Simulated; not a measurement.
# O3AuCa, BLYP: a self-consistent calculation at fixed positions

Program: an electronic-structure code (development build), plane waves with its own PAW datasets. The cell is a known structure type with other elements put in, then strained and with its atoms displaced. It was generated, and needn't be a real material.

## Input

Lengths are in Å, energies in eV and positions fractional. Keys for the starting density, mixing and convergence are left out.

```yaml
crystal:
  lattice:
    - [3.885776, 0.004793, 0.160938]
    - [0.004793, 3.923314, 0.049993]
    - [0.160938, 0.049993, 3.816728]
  atoms:
    - { symbol: O, position: [0.483731, 0.561236, 0.947698] }
    - { symbol: O, position: [0.994673, 0.484716, 0.449581] }
    - { symbol: O, position: [0.50636, 0.948597, 0.467209] }
    - { symbol: Au, position: [0.483797, 0.476788, 0.463011] }
    - { symbol: Ca, position: [0.060908, 0.973706, 0.019716] }
kpoints:
  mp_grid: { grid: [5, 5, 5], shift: [0.0, 0.0, 0.5] }
magnetization:
  spin_polarized: false
scf:
  occupations: { method: fermi_dirac, width: 0.0335 }
  lower_state_search: "off"
hamiltonian:
  pseudopotentials: { kind: paw }
  xc: blyp
basis:
  ecutwfc: 420
```

## Result

- Free energy: -16702.7381 eV per cell, -3340.5476 eV per atom (its zero depends on the PAW datasets)
- Energy extrapolated to zero smearing: -16702.7344 eV per cell
- Valence electrons: 47
- k-points at the start of the run: 63
- Spin: not polarised

Electrons near each atom are the smooth valence density's integral over a sphere (radii in Å: O 0.95, Au 1.40, Ca 1.40). The spheres may overlap, only waves up to 11 Å⁻¹ are summed, and the values aren't ionic charges.

| Atom | Electrons |
|---|---|
| O 1 | 5.81 |
| O 2 | 5.80 |
| O 3 | 5.80 |
| Au 4 | 18.97 |
| Ca 5 | 8.47 |

Long-wave Fourier components of the smooth valence density, as its integral over the cell times exp(-iG·r), in electrons:

| h k l | d, Å | Re | Im |
|---|---|---|---|
| 0 1 0 | 3.922 | -12.0 | 2.17 |
| 1 0 0 | 3.876 | -12.5 | -4.07 |
| 0 0 1 | 3.806 | -11.6 | -4.98 |
| 1 0 1 | 2.836 | 11.2 | -1.65 |
| 0 1 1 | 2.767 | 11.1 | 4.02 |
| 1 1 0 | 2.758 | 11.1 | -1.42 |
| 1 -1 0 | 2.756 | 10.5 | 0.55 |
| 0 1 -1 | 2.697 | 12.0 | 1.98 |
| 1 0 -1 | 2.609 | 10.8 | -1.51 |
| 1 1 1 | 2.320 | 6.47 | -2.15 |
| 1 -1 1 | 2.277 | 4.33 | -1.30 |
| 1 -1 -1 | 2.189 | 5.28 | -1.98 |
| 1 1 -1 | 2.155 | 5.38 | -2.82 |
| 0 2 0 | 1.961 | 17.2 | 3.46 |

This state isn't known to be the ground state.
